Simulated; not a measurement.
# Bi2O9SrTa2, a composed functional: a self-consistent calculation at fixed positions

Program: an electronic-structure code (development build), plane waves with its own PAW datasets. The cell is strained, with displaced atoms. It was generated, and needn't be a real material. It carries a charge of -2 e.

## Input

Lengths are in Å, energies in eV and positions fractional. Keys for the starting density, mixing and convergence are left out.

```yaml
crystal:
  lattice:
    - [-1.96519024, 1.93168285, 12.42227081]
    - [1.90263429, -1.94239848, 12.41417373]
    - [1.97283657, 1.95004481, -12.42394452]
  atoms:
    - { symbol: Bi, position: [0.19622432, 0.19015903, 0.98334056] }
    - { symbol: Bi, position: [0.7927079, 0.79917605, 0.99046992] }
    - { symbol: O, position: [0.50154435, 0.4809974, 0.9830872] }
    - { symbol: O, position: [0.35408696, 0.3678476, 0.02641051] }
    - { symbol: O, position: [0.6655985, 0.64149428, 0.00784029] }
    - { symbol: Sr, position: [0.99999429, 0.01020962, 0.01211626] }
    - { symbol: O, position: [0.75312461, 0.23145545, 0.48392447] }
    - { symbol: O, position: [0.23600889, 0.75744573, 0.49253951] }
    - { symbol: O, position: [0.58279933, 0.09847714, 0.5290426] }
    - { symbol: O, position: [0.06357806, 0.56828589, 0.47953939] }
    - { symbol: O, position: [0.4178844, 0.92330197, 0.49239772] }
    - { symbol: O, position: [0.92097059, 0.42852008, 0.49963169] }
    - { symbol: Ta, position: [0.41475321, 0.40098437, 0.98811356] }
    - { symbol: Ta, position: [0.56700838, 0.59610123, 0.99343628] }
kpoints:
  mp_grid: { grid: [5, 5, 7], shift: [0.0, 0.0, 0.0] }
magnetization:
  spin_polarized: false
scf:
  occupations: { method: tetrahedron }
  lower_state_search: "off"
hamiltonian:
  pseudopotentials: { kind: paw }
  xc:
    exchange: { pbe: { weight: 1.0, kappa: 0.713, mu: 0.1448 } }
    correlation: pbe
total_charge: -2
basis:
  ecutwfc: 420
```

## Result

- Free energy: -52700.7260 eV per cell, -3764.3376 eV per atom (its zero depends on the PAW datasets)
- Valence electrons: 122
- k-points at the start of the run: 88
- Spin: not polarised

Electrons near each atom are the smooth valence density's integral over a sphere (radii in Å: Bi 1.40, O 0.95, Sr 1.40, Ta 1.40). The spheres may overlap, only waves up to 11 Å⁻¹ are summed, and the values aren't ionic charges.

| Atom | Electrons |
|---|---|
| Bi 1 | 12.87 |
| Bi 2 | 12.86 |
| O 3 | 5.78 |
| O 4 | 5.95 |
| O 5 | 6.00 |
| Sr 6 | 8.16 |
| O 7 | 5.67 |
| O 8 | 5.67 |
| O 9 | 5.86 |
| O 10 | 5.86 |
| O 11 | 5.86 |
| O 12 | 5.85 |
| Ta 13 | 13.08 |
| Ta 14 | 13.25 |

Long-wave Fourier components of the smooth valence density, as the integral over the cell of the density times exp(-iG·r), in electrons:

| h k l | d, Å | Re | Im |
|---|---|---|---|
| 1 1 -1 | 12.418 | 2.04 | 0.48 |
| 2 2 -2 | 6.209 | 4.82 | -0.53 |
| 3 3 -3 | 4.139 | -21.3 | 0.48 |
| 0 1 -1 | 3.836 | -13.6 | -0.57 |
| 1 0 0 | 3.835 | -12.7 | 0.26 |
| 1 0 -1 | 3.832 | -14.0 | 1.39 |
| 0 1 0 | 3.826 | -12.4 | -1.37 |
| 2 1 -2 | 3.517 | -2.95 | 2.65 |
| 1 2 -2 | 3.516 | -3.54 | 1.71 |
| 2 1 -1 | 3.513 | -4.67 | -0.60 |
| 1 2 -1 | 3.503 | -5.46 | -1.36 |
| 4 4 -4 | 3.104 | -11.8 | 1.11 |
| 3 2 -3 | 3.063 | 26.5 | -0.66 |
| 2 3 -3 | 3.060 | 27.5 | -1.09 |

This state isn't known to be the ground state.
